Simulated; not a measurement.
# GeAg2S4Ba, PBE: a self-consistent calculation at fixed positions

Program: an electronic-structure code (development build), plane waves with its own PAW datasets. The cell is strained, with displaced atoms. It was generated, and needn't be a real material.

## Input

Lengths are in Å, energies in eV and positions fractional. Keys for the starting density, mixing and convergence are left out.

```yaml
crystal:
  lattice:
    - [-3.355374, 3.338746, 3.949546]
    - [3.369351, -3.396408, 4.010561]
    - [3.367355, 3.408389, -3.998656]
  atoms:
    - { symbol: Ge, position: [0.500562, 0.483108, 0.989941] }
    - { symbol: Ag, position: [0.748768, 0.256486, 0.538636] }
    - { symbol: Ag, position: [0.181035, 0.757212, 0.476747] }
    - { symbol: S, position: [0.5354, 0.519339, 0.420673] }
    - { symbol: S, position: [0.529699, 0.926985, 0.047343] }
    - { symbol: S, position: [0.173727, 0.161271, 0.64485] }
    - { symbol: S, position: [0.829322, 0.505062, 0.017199] }
    - { symbol: Ba, position: [0.010077, 0.006653, 0.001967] }
kpoints:
  mp_grid: { grid: [4, 4, 4], shift: [0.5, 0.0, 0.0] }
magnetization:
  spin_polarized: false
scf:
  occupations: { method: fermi_dirac }
  lower_state_search: "off"
hamiltonian:
  pseudopotentials: { kind: paw }
  xc: pbe
basis:
  ecutwfc: 420
```

## Result

- Free energy: -29037.4752 eV per cell, -3629.6844 eV per atom (its zero depends on the PAW datasets)
- Energy extrapolated to zero smearing: -29037.4732 eV per cell
- Valence electrons: 86
- k-points at the start of the run: 32
- Spin: not polarised

Electrons near each atom are the smooth valence density's integral over a sphere (radii in Å: Ge 1.40, Ag 1.40, S 1.32, Ba 1.40). The spheres may overlap, only waves up to 11 Å⁻¹ are summed, and the values aren't ionic charges.

| Atom | Electrons |
|---|---|
| Ge 1 | 13.61 |
| Ag 2 | 18.15 |
| Ag 3 | 18.16 |
| S 4 | 5.31 |
| S 5 | 5.31 |
| S 6 | 5.66 |
| S 7 | 5.83 |
| Ba 8 | 7.37 |

Long-wave Fourier components of the smooth valence density, as the integral over the cell of the density times exp(-iG·r), in electrons:

| h k l | d, Å | Re | Im |
|---|---|---|---|
| 0 1 -1 | 5.184 | -13.7 | -0.12 |
| 0 1 0 | 5.151 | -7.77 | -2.67 |
| 1 0 -1 | 5.133 | -9.81 | 1.77 |
| 1 0 0 | 5.110 | -3.47 | 2.97 |
| 0 0 1 | 4.776 | -11.4 | 1.74 |
| 1 -1 0 | 4.758 | -8.97 | -11.5 |
| 1 1 -1 | 3.980 | -21.6 | -5.86 |
| 1 -1 1 | 3.373 | 30.5 | 6.03 |
| 1 -1 -1 | 3.368 | 31.3 | 4.13 |
| 0 2 -1 | 3.072 | 38.8 | 7.34 |
| 1 1 -2 | 3.069 | 38.2 | -1.91 |
| 1 1 0 | 3.046 | 34.7 | -1.38 |
| 2 0 -1 | 3.034 | 33.4 | 17.3 |
| 0 1 -2 | 2.835 | 2.44 | 6.21 |

This state isn't known to be the ground state.
